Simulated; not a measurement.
# MnPt3, a composed functional: a self-consistent calculation at fixed positions

Program: an electronic-structure code (development build), plane waves with its own PAW datasets. The cell is disordered. It was generated, and needn't be a real material.

## Input

Lengths are in Å, energies in eV and positions fractional. Keys for the starting density, mixing and convergence are left out.

```yaml
crystal:
  lattice:
    - [3.338318, 1.147254, -0.213404]
    - [-2.729509, 3.723911, -0.108177]
    - [0.059584, -0.657943, 4.329699]
  atoms:
    - { symbol: Mn, position: [0.186778, 0.750506, 0.105683] }
    - { symbol: Pt, position: [0.859572, 0.186147, 0.15642] }
    - { symbol: Pt, position: [0.556152, 0.61597, 0.647086] }
    - { symbol: Pt, position: [0.192307, 0.055443, 0.654907] }
kpoints:
  mp_grid: { grid: [5, 4, 4], shift: [0.0, 0.0, 0.0] }
magnetization:
  spin_polarized: false
scf:
  occupations: { method: fermi_dirac, width: 0.0678 }
  lower_state_search: "off"
hamiltonian:
  pseudopotentials: { kind: paw }
  xc: { exchange: r2scan, correlation: pbe }
basis:
  ecutwfc: 500
```

## Result

- Free energy: -41505.6188 eV per cell, -10376.4047 eV per atom (its zero depends on the PAW datasets)
- Energy extrapolated to zero smearing: -41505.5676 eV per cell
- Valence electrons: 69
- k-points at the start of the run: 42
- Spin: not polarised

Electrons near each atom are the smooth valence density's integral over a sphere (radii in Å: Mn 1.40, Pt 1.40). The spheres may overlap, only waves up to 11 Å⁻¹ are summed, and the values aren't ionic charges.

| Atom | Electrons |
|---|---|
| Mn 1 | 14.54 |
| Pt 2 | 16.97 |
| Pt 3 | 17.03 |
| Pt 4 | 17.17 |

Long-wave Fourier components of the smooth valence density, as its integral over the cell times exp(-iG·r), in electrons:

| h k l | d, Å | Re | Im |
|---|---|---|---|
| 0 1 0 | 4.333 | 8.19 | 4.02 |
| 0 0 1 | 4.280 | 1.22 | 3.44 |
| 0 1 -1 | 3.383 | 7.04 | 1.87 |
| 1 0 0 | 3.341 | 4.87 | -7.96 |
| 1 -1 0 | 3.172 | 2.91 | 1.50 |
| 1 0 -1 | 2.847 | 4.41 | 13.0 |
| 0 1 1 | 2.792 | -2.81 | -1.02 |
| 1 -1 -1 | 2.551 | -25.0 | -16.9 |
| 1 -1 1 | 2.546 | -9.91 | 23.9 |
| 1 0 1 | 2.462 | 13.8 | -10.8 |
| 1 1 0 | 2.317 | 19.6 | -14.2 |
| 1 1 -1 | 2.238 | -4.03 | 17.5 |
| 0 2 0 | 2.166 | -6.66 | -17.1 |
| 1 -2 0 | 2.153 | -7.31 | -3.21 |

This state isn't known to be the ground state.
